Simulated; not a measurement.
# Cu2W2O8, a composed functional: a self-consistent calculation at fixed positions

Program: an electronic-structure code (development build), plane waves with its own PAW datasets. The cell is strained, with displaced atoms. It was generated, and needn't be a real material.

## Input

Lengths are in Å, energies in eV and positions fractional. Keys for the starting density, mixing and convergence are left out.

```yaml
crystal:
  lattice:
    - [4.719268, -0.03308, -0.002147]
    - [0.694371, 5.867086, -0.040614]
    - [-0.209916, -0.147695, 5.060434]
  atoms:
    - { symbol: Cu, position: [0.488871, 0.665549, 0.234281] }
    - { symbol: Cu, position: [0.5004, 0.338564, 0.758723] }
    - { symbol: W, position: [0.023394, 0.177829, 0.263628] }
    - { symbol: W, position: [0.983434, 0.829521, 0.723133] }
    - { symbol: O, position: [0.262789, 0.359232, 0.419933] }
    - { symbol: O, position: [0.748616, 0.644785, 0.583937] }
    - { symbol: O, position: [0.227101, 0.873499, 0.43617] }
    - { symbol: O, position: [0.773591, 0.12197, 0.56716] }
    - { symbol: O, position: [0.723193, 0.387403, 0.094463] }
    - { symbol: O, position: [0.265368, 0.618697, 0.903357] }
    - { symbol: O, position: [0.775643, 0.90358, 0.04556] }
    - { symbol: O, position: [0.213399, 0.094101, 0.954685] }
kpoints:
  mp_grid: { grid: [4, 3, 4], shift: [0.5, 0.5, 0.5] }
magnetization:
  spin_polarized: false
scf:
  occupations: { method: fermi_dirac, width: 0.0447 }
  lower_state_search: "off"
hamiltonian:
  pseudopotentials: { kind: paw }
  xc: { exchange: r2scan, correlation: pbe }
basis:
  ecutwfc: 500
```

## Result

- Free energy: -38599.7377 eV per cell, -3216.6448 eV per atom (its zero depends on the PAW datasets)
- Energy extrapolated to zero smearing: -38599.7199 eV per cell
- Valence electrons: 114
- k-points at the start of the run: 24
- Spin: not polarised

Electrons near each atom are the smooth valence density's integral over a sphere (radii in Å: Cu 1.40, W 1.40, O 0.95). The spheres may overlap, only waves up to 11 Å⁻¹ are summed, and the values aren't ionic charges.

| Atom | Electrons |
|---|---|
| Cu 1 | 18.67 |
| Cu 2 | 18.66 |
| W 3 | 13.07 |
| W 4 | 13.24 |
| O 5 | 5.78 |
| O 6 | 5.80 |
| O 7 | 5.80 |
| O 8 | 5.78 |
| O 9 | 5.71 |
| O 10 | 5.73 |
| O 11 | 5.69 |
| O 12 | 5.75 |

Long-wave Fourier components of the smooth valence density, as its integral over the cell times exp(-iG·r), in electrons:

| h k l | d, Å | Re | Im |
|---|---|---|---|
| 0 1 0 | 5.868 | -5.77 | 0.45 |
| 0 0 1 | 5.059 | 0.06 | 0.23 |
| 1 0 0 | 4.687 | -11.5 | -1.46 |
| 0 1 -1 | 3.902 | -9.66 | -0.05 |
| 1 1 0 | 3.874 | 27.5 | 0.57 |
| 0 1 1 | 3.765 | 6.62 | 0.06 |
| 1 0 -1 | 3.504 | -0.89 | -0.33 |
| 1 -1 0 | 3.482 | 27.6 | 0.53 |
| 1 0 1 | 3.376 | -8.06 | 0.36 |
| 1 1 -1 | 3.161 | 40.7 | -1.54 |
| 1 1 1 | 2.997 | -35.3 | -1.46 |
| 0 2 0 | 2.934 | -19.0 | 0.77 |
| 1 -1 -1 | 2.877 | -32.4 | 0.09 |
| 1 -1 1 | 2.860 | 33.5 | 1.98 |

This state isn't known to be the ground state.
